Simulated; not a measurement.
# ZrRbAu2, PBE: a self-consistent calculation at fixed positions

Program: an electronic-structure code (development build), plane waves with its own PAW datasets. The cell is a known structure type with other elements put in, then strained and with its atoms displaced. It was generated, and needn't be a real material.

## Input

Lengths are in Å, energies in eV and positions fractional. Keys for the starting density, mixing and convergence are left out.

```yaml
crystal:
  lattice:
    - [-0.024521, 3.781659, 3.774862]
    - [3.656991, 0.04633, 3.704012]
    - [3.615012, 3.668829, 0.088309]
  atoms:
    - { symbol: Zr, position: [0.4912, 0.509817, 0.507508] }
    - { symbol: Rb, position: [0.009771, 0.01265, 0.980147] }
    - { symbol: Au, position: [0.259374, 0.252292, 0.263243] }
    - { symbol: Au, position: [0.740958, 0.747177, 0.755081] }
kpoints:
  mp_grid: { grid: [4, 4, 4], shift: [0.5, 0.0, 0.5] }
magnetization:
  spin_polarized: false
scf:
  occupations: { method: fermi_dirac }
  lower_state_search: "off"
hamiltonian:
  pseudopotentials: { kind: paw }
  xc: pbe
basis:
  ecutwfc: 420
```

## Result

- Free energy: -33748.7367 eV per cell, -8437.1842 eV per atom (its zero depends on the PAW datasets)
- Energy extrapolated to zero smearing: -33748.6719 eV per cell
- Valence electrons: 59
- k-points at the start of the run: 32
- Spin: not polarised

Electrons near each atom are the smooth valence density's integral over a sphere (radii in Å: Zr 1.40, Rb 1.40, Au 1.40). The spheres may overlap, only waves up to 11 Å⁻¹ are summed, and the values aren't ionic charges.

| Atom | Electrons |
|---|---|
| Zr 1 | 9.71 |
| Rb 2 | 7.60 |
| Au 3 | 17.77 |
| Au 4 | 17.77 |

Long-wave Fourier components of the smooth valence density, as its integral over the cell times exp(-iG·r), in electrons:

| h k l | d, Å | Re | Im |
|---|---|---|---|
| 1 0 0 | 4.330 | -3.86 | -0.81 |
| 1 1 1 | 4.292 | 0.85 | 0.16 |
| 0 1 0 | 4.222 | -2.57 | 0.04 |
| 0 0 1 | 4.158 | -2.85 | 1.11 |
| 1 0 1 | 3.699 | -14.9 | 2.00 |
| 1 1 0 | 3.693 | -15.0 | -0.80 |
| 0 1 1 | 3.648 | -15.0 | 0.97 |
| 2 1 1 | 2.671 | 29.1 | -1.46 |
| 1 -1 0 | 2.621 | 28.7 | 0.58 |
| 1 2 1 | 2.602 | 28.3 | -1.99 |
| 1 0 -1 | 2.588 | 28.2 | 1.03 |
| 1 1 2 | 2.574 | 27.8 | -2.40 |
| 0 1 -1 | 2.559 | 27.8 | 0.45 |
| 2 0 1 | 2.265 | 1.00 | -0.39 |

This state isn't known to be the ground state.
